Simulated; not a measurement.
# Pb2TiKF6, PBE: a self-consistent calculation at fixed positions

Program: an electronic-structure code (development build), plane waves with its own PAW datasets. The cell is a known structure type with other elements put in, at an estimated volume. It was generated, and needn't be a real material.

## Input

Lengths are in Å, energies in eV and positions fractional. Keys for the starting density, mixing and convergence are left out.

```yaml
crystal:
  lattice:
    - [0.0, 4.358081, 4.358081]
    - [4.358081, 0.0, 4.358081]
    - [4.358081, 4.358081, 0.0]
  atoms:
    - { symbol: Pb, position: [0.25, 0.25, 0.25] }
    - { symbol: Pb, position: [0.75, 0.75, 0.75] }
    - { symbol: Ti, position: [0.0, 0.0, 0.0] }
    - { symbol: K, position: [0.5, 0.5, 0.5] }
    - { symbol: F, position: [0.784, 0.216, 0.216] }
    - { symbol: F, position: [0.216, 0.784, 0.216] }
    - { symbol: F, position: [0.216, 0.784, 0.784] }
    - { symbol: F, position: [0.784, 0.216, 0.784] }
    - { symbol: F, position: [0.216, 0.216, 0.784] }
    - { symbol: F, position: [0.784, 0.784, 0.216] }
kpoints:
  mp_grid: { grid: [4, 4, 4], shift: [0.0, 0.0, 0.0] }
magnetization:
  spin_polarized: false
scf:
  occupations: { method: fermi_dirac }
  lower_state_search: "off"
hamiltonian:
  pseudopotentials: { kind: paw }
  xc: pbe
basis:
  ecutwfc: 420
```

## Result

- Free energy: -32706.3562 eV per cell, -3270.6356 eV per atom (its zero depends on the PAW datasets)
- Energy extrapolated to zero smearing: -32706.2261 eV per cell
- Valence electrons: 91
- k-points at the start of the run: 8
- Spin: not polarised

Electrons near each atom are the smooth valence density's integral over a sphere (radii in Å: Pb 1.40, Ti 1.40, K 1.40, F 0.96). The spheres may overlap, only waves up to 11 Å⁻¹ are summed, and the values aren't ionic charges.

| Atom | Electrons |
|---|---|
| Pb 1 | 11.79 |
| Pb 2 | 11.79 |
| Ti 3 | 12.44 |
| K 4 | 7.97 |
| F 5 | 6.72 |
| F 6 | 6.72 |
| F 7 | 6.72 |
| F 8 | 6.72 |
| F 9 | 6.72 |
| F 10 | 6.72 |

Long-wave Fourier components of the smooth valence density, as its integral over the cell times exp(-iG·r), in electrons:

| h k l | d, Å | Re | Im |
|---|---|---|---|
| 0 0 1 | 5.032 | 10.7 | 0.00 |
| 0 1 0 | 5.032 | 10.7 | 0.00 |
| 1 0 0 | 5.032 | 10.7 | 0.00 |
| 1 1 1 | 5.032 | 10.7 | 0.00 |
| 0 1 1 | 4.358 | 9.31 | 0.00 |
| 1 0 1 | 4.358 | 9.31 | 0.00 |
| 1 1 0 | 4.358 | 9.31 | 0.00 |
| 0 1 -1 | 3.082 | 18.6 | 0.00 |
| 1 0 -1 | 3.082 | 18.6 | 0.00 |
| 1 1 2 | 3.082 | 18.6 | 0.00 |
| 1 2 1 | 3.082 | 18.6 | 0.00 |
| 1 -1 0 | 3.082 | 18.6 | 0.00 |
| 2 1 1 | 3.082 | 18.6 | 0.00 |
| 0 1 2 | 2.628 | 0.23 | 0.00 |

This state isn't known to be the ground state.
